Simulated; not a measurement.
# Cu2Y2Ge2, PBE +U with spin-orbit coupling: a self-consistent calculation at fixed positions

Program: an electronic-structure code (development build), plane waves with its own PAW datasets. The cell is a known structure type with other elements put in, then strained and with its atoms displaced. It was generated, and needn't be a real material.

## Input

Lengths are in Å, energies in eV and positions fractional. Keys for the starting density, mixing and convergence are left out.

```yaml
crystal:
  lattice:
    - [2.222667, 3.797396, 0.025289]
    - [-2.143214, 3.751523, -0.006401]
    - [0.05294, 0.018218, 7.196487]
  atoms:
    - { symbol: Cu, position: [0.348841, 0.288308, 0.710515], spin: 1, spin_axis: [0.00736, 0.00253, 0.99997] }
    - { symbol: Cu, position: [0.64742, 0.690253, 0.225487], spin: 1, spin_axis: [0.00736, 0.00253, 0.99997] }
    - { symbol: "Y", position: [0.990299, 0.015345, 0.987193] }
    - { symbol: "Y", position: [0.990789, 0.982503, 0.488962] }
    - { symbol: Ge, position: [0.310618, 0.35, 0.273191] }
    - { symbol: Ge, position: [0.640306, 0.672454, 0.769579] }
kpoints:
  mp_grid: { grid: [5, 5, 3], shift: [0.5, 0.0, 0.5] }
magnetization:
  noncollinear: true
  spin_orbit: true
scf:
  occupations: { method: fermi_dirac }
hamiltonian:
  pseudopotentials: { kind: paw_fr }
  xc: pbe
  hubbard:
    projectors: all-electron-ortho-atomic
    sites: [{ species: Cu, l: d, u_eff: 4.97 }]
basis:
  ecutwfc: 420
```

## Result

- Free energy: -29542.8533 eV per cell, -4923.8089 eV per atom (its zero depends on the PAW datasets)
- Energy extrapolated to zero smearing: -29542.8346 eV per cell
- Valence electrons: 88
- k-points at the start of the run: 75
- Spin: spinor wavefunctions, with every site's spin moment under 0.01 μB

Electrons near each atom are the smooth valence density's integral over a sphere (radii in Å: Cu 1.40, Y 1.40, Ge 1.40). The spheres may overlap, only waves up to 11 Å⁻¹ are summed, and the values aren't ionic charges.

| Atom | Electrons |
|---|---|
| Cu 1 | 18.66 |
| Cu 2 | 18.65 |
| Y 3 | 8.83 |
| Y 4 | 8.86 |
| Ge 5 | 13.09 |
| Ge 6 | 13.08 |

Eigenvalues of the Hubbard occupation matrices (spin and orbital together):

- Cu 1 3d: 0.97 0.97 0.98 0.98 0.98 0.98 0.98 0.98 0.99 0.99
- Cu 2 3d: 0.97 0.97 0.98 0.98 0.98 0.98 0.98 0.98 0.99 0.99

Long-wave Fourier components of the smooth valence density, as the integral over the cell of the density times exp(-iG·r), in electrons:

| h k l | d, Å | Re | Im |
|---|---|---|---|
| 0 0 1 | 7.196 | -1.97 | -0.19 |
| 1 0 0 | 3.813 | -16.8 | -1.16 |
| 1 1 0 | 3.774 | -15.7 | -1.47 |
| 0 1 0 | 3.745 | -8.16 | 0.26 |
| 0 0 2 | 3.598 | -36.9 | -4.65 |
| 1 0 1 | 3.391 | 7.27 | 5.19 |
| 1 1 1 | 3.349 | -4.36 | -8.70 |
| 1 0 -1 | 3.349 | -6.28 | 9.57 |
| 0 1 -1 | 3.336 | -11.0 | 3.70 |
| 1 1 -1 | 3.336 | 7.56 | -8.34 |
| 0 1 1 | 3.308 | 11.6 | 10.2 |
| 1 0 2 | 2.637 | 30.9 | 6.40 |
| 1 1 2 | 2.610 | 32.2 | 8.78 |
| 0 1 -2 | 2.608 | 27.5 | -2.90 |

This state isn't known to be the ground state.
